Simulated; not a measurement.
# NaSe2Yb, PBE: a self-consistent calculation at fixed positions

Program: an electronic-structure code (development build), plane waves with its own PAW datasets. The cell is a crystal's, with a point defect. It was generated, and needn't be a real material.

## Input

Lengths are in Å, energies in eV and positions fractional. Keys for the starting density, mixing and convergence are left out.

```yaml
crystal:
  lattice:
    - [2.027932, 3.502866, -0.002576]
    - [-2.006684, 3.490598, -0.01043]
    - [0.006322, -2.343967, 6.855339]
  atoms:
    - { symbol: Na, position: [0.035403, 0.021668, 0.991447] }
    - { symbol: Se, position: [0.492646, 0.516773, 0.492336] }
    - { symbol: Yb, position: [0.208798, 0.327603, 0.72921] }
    - { symbol: Se, position: [0.78469, 0.710567, 0.282141] }
kpoints:
  mp_grid: { grid: [5, 5, 3], shift: [0.0, 0.5, 0.0] }
magnetization:
  spin_polarized: false
scf:
  occupations: { method: fermi_dirac }
  lower_state_search: "off"
hamiltonian:
  pseudopotentials: { kind: paw }
  xc: pbe
basis:
  ecutwfc: 420
```

## Result

- Free energy: -26219.3511 eV per cell, -6554.8378 eV per atom (its zero depends on the PAW datasets)
- Energy extrapolated to zero smearing: -26219.2777 eV per cell
- Valence electrons: 65
- k-points at the start of the run: 38
- Spin: not polarised

Electrons near each atom are the smooth valence density's integral over a sphere (radii in Å: Na 1.40, Se 1.40, Yb 1.40). The spheres may overlap, only waves up to 11 Å⁻¹ are summed, and the values aren't ionic charges.

| Atom | Electrons |
|---|---|
| Na 1 | 8.40 |
| Se 2 | 15.07 |
| Yb 3 | 22.12 |
| Se 4 | 14.89 |

Long-wave Fourier components of the smooth valence density, as its integral over the cell times exp(-iG·r), in electrons:

| h k l | d, Å | Re | Im |
|---|---|---|---|
| 0 0 1 | 6.851 | -12.2 | 6.95 |
| 1 0 0 | 3.455 | 2.07 | -7.58 |
| 1 1 -1 | 3.449 | 3.56 | 3.45 |
| 0 1 0 | 3.433 | -16.0 | -3.90 |
| 0 0 2 | 3.425 | -9.33 | 1.65 |
| 1 0 -1 | 3.315 | -10.6 | -3.81 |
| 1 1 0 | 3.307 | -10.4 | 0.35 |
| 0 1 -1 | 3.306 | -6.32 | 2.06 |
| 1 0 1 | 2.897 | 41.6 | 1.64 |
| 1 1 -2 | 2.896 | 40.2 | -7.62 |
| 0 1 1 | 2.877 | 42.5 | -6.34 |
| 0 1 -2 | 2.665 | 12.8 | 3.71 |
| 1 0 -2 | 2.665 | -2.17 | 3.92 |
| 1 1 1 | 2.659 | -3.79 | -7.14 |

This state isn't known to be the ground state.
